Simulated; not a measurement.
# Pd6Sn2, r2SCAN: a self-consistent calculation at fixed positions

Program: an electronic-structure code (development build), plane waves with its own PAW datasets. The cell is a known structure type with other elements put in, then strained and with its atoms displaced. It was generated, and needn't be a real material.

## Input

Lengths are in Å, energies in eV and positions fractional. Keys for the starting density, mixing and convergence are left out.

```yaml
crystal:
  lattice:
    - [5.495428, -0.009487, 0.004038]
    - [-0.007599, 4.424608, 0.000253]
    - [0.003508, 0.000275, 4.771777]
  atoms:
    - { symbol: Pd, position: [0.004304, 0.241734, 0.659777] }
    - { symbol: Pd, position: [0.500691, 0.231798, 0.638327] }
    - { symbol: Pd, position: [0.52456, 0.763856, 0.353808] }
    - { symbol: Pd, position: [0.985659, 0.716029, 0.331926] }
    - { symbol: Pd, position: [0.251139, 0.7801, 0.862319] }
    - { symbol: Pd, position: [0.741255, 0.260112, 0.158851] }
    - { symbol: Sn, position: [0.252566, 0.287355, 0.20342] }
    - { symbol: Sn, position: [0.750705, 0.766949, 0.852965] }
kpoints:
  mp_grid: { grid: [4, 4, 4], shift: [0.5, 0.0, 0.0] }
magnetization:
  spin_polarized: false
scf:
  occupations: { method: fermi_dirac }
  lower_state_search: "off"
hamiltonian:
  pseudopotentials: { kind: paw }
  xc: r2scan
basis:
  ecutwfc: 500
```

## Result

- Free energy: -53993.6950 eV per cell, -6749.2119 eV per atom (its zero depends on the PAW datasets)
- Energy extrapolated to zero smearing: -53993.6500 eV per cell
- Valence electrons: 136
- k-points at the start of the run: 32
- Spin: not polarised

Electrons near each atom are the smooth valence density's integral over a sphere (radii in Å: Pd 1.40, Sn 1.40). The spheres may overlap, only waves up to 11 Å⁻¹ are summed, and the values aren't ionic charges.

| Atom | Electrons |
|---|---|
| Pd 1 | 17.61 |
| Pd 2 | 17.70 |
| Pd 3 | 17.73 |
| Pd 4 | 17.72 |
| Pd 5 | 17.56 |
| Pd 6 | 17.70 |
| Sn 7 | 12.62 |
| Sn 8 | 12.58 |

Long-wave Fourier components of the smooth valence density, as the integral over the cell of the density times exp(-iG·r), in electrons:

| h k l | d, Å | Re | Im |
|---|---|---|---|
| 1 0 0 | 5.495 | -0.99 | 3.43 |
| 0 0 1 | 4.772 | -6.68 | -3.80 |
| 0 1 0 | 4.425 | 1.08 | -0.27 |
| 1 0 1 | 3.606 | 10.1 | 0.55 |
| 1 0 -1 | 3.600 | -5.23 | -0.83 |
| 1 -1 0 | 3.452 | -8.86 | -0.85 |
| 1 1 0 | 3.441 | -0.30 | 0.34 |
| 0 1 1 | 3.245 | 6.04 | 13.3 |
| 0 1 -1 | 3.244 | -5.15 | -3.05 |
| 1 -1 1 | 2.798 | -5.99 | -0.98 |
| 1 -1 -1 | 2.796 | -5.36 | -1.41 |
| 1 1 1 | 2.792 | 14.4 | 4.05 |
| 1 1 -1 | 2.789 | 5.87 | -4.48 |
| 2 0 0 | 2.748 | 5.99 | -2.77 |

This state isn't known to be the ground state.
